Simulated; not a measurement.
# Pt3BLa, a composed functional: a self-consistent calculation at fixed positions

Program: an electronic-structure code (development build), plane waves with its own PAW datasets. The cell is a known structure type with other elements put in, at an estimated volume. It was generated, and needn't be a real material.

## Input

Lengths are in Å, energies in eV and positions fractional. Keys for the starting density, mixing and convergence are left out.

```yaml
crystal:
  lattice:
    - [3.966309, 0.0, 0.0]
    - [0.0, 3.966309, 0.0]
    - [0.0, 0.0, 5.024653]
  atoms:
    - { symbol: Pt, position: [0.0, 0.5, 0.5] }
    - { symbol: Pt, position: [0.5, 0.0, 0.5] }
    - { symbol: B, position: [0.5, 0.5, 0.665] }
    - { symbol: La, position: [0.0, 0.0, 0.0] }
    - { symbol: Pt, position: [0.5, 0.5, 0.1076] }
kpoints:
  mp_grid: { grid: [5, 5, 4], shift: [0.0, 0.0, 0.5] }
magnetization:
  spin_polarized: false
scf:
  occupations: { method: fermi_dirac, width: 0.0477 }
  lower_state_search: "off"
hamiltonian:
  pseudopotentials: { kind: paw }
  xc: { exchange: { slater: 0.63, rpw86: 0.37 }, correlation: pbe }
basis:
  ecutwfc: 420
```

## Result

- Free energy: -43233.6655 eV per cell, -8646.7331 eV per atom (its zero depends on the PAW datasets)
- Energy extrapolated to zero smearing: -43233.6611 eV per cell
- Valence electrons: 68
- k-points at the start of the run: 12
- Spin: not polarised

Electrons near each atom are the smooth valence density's integral over a sphere (radii in Å: Pt 1.40, B 1.15, La 1.40). The spheres may overlap, only waves up to 11 Å⁻¹ are summed, and the values aren't ionic charges.

| Atom | Electrons |
|---|---|
| Pt 1 | 17.23 |
| Pt 2 | 17.23 |
| B 3 | 3.16 |
| La 4 | 8.39 |
| Pt 5 | 17.26 |

Long-wave Fourier components of the smooth valence density, as the integral over the cell of the density times exp(-iG·r), in electrons:

| h k l | d, Å | Re | Im |
|---|---|---|---|
| 0 0 1 | 5.025 | -11.8 | -7.33 |
| 0 1 0 | 3.966 | -9.23 | 0.00 |
| 1 0 0 | 3.966 | -9.23 | 0.00 |
| 0 1 1 | 3.113 | -3.86 | 5.73 |
| 0 1 -1 | 3.113 | -3.86 | -5.73 |
| 1 0 1 | 3.113 | -3.86 | 5.73 |
| 1 0 -1 | 3.113 | -3.86 | -5.73 |
| 1 1 0 | 2.805 | -5.37 | 0.00 |
| 1 -1 0 | 2.805 | -5.37 | 0.00 |
| 0 0 2 | 2.512 | 22.1 | -9.62 |
| 1 1 1 | 2.449 | 26.2 | -4.64 |
| 1 1 -1 | 2.449 | 26.2 | 4.64 |
| 1 -1 1 | 2.449 | 26.2 | -4.64 |
| 1 -1 -1 | 2.449 | 26.2 | 4.64 |

This state isn't known to be the ground state.
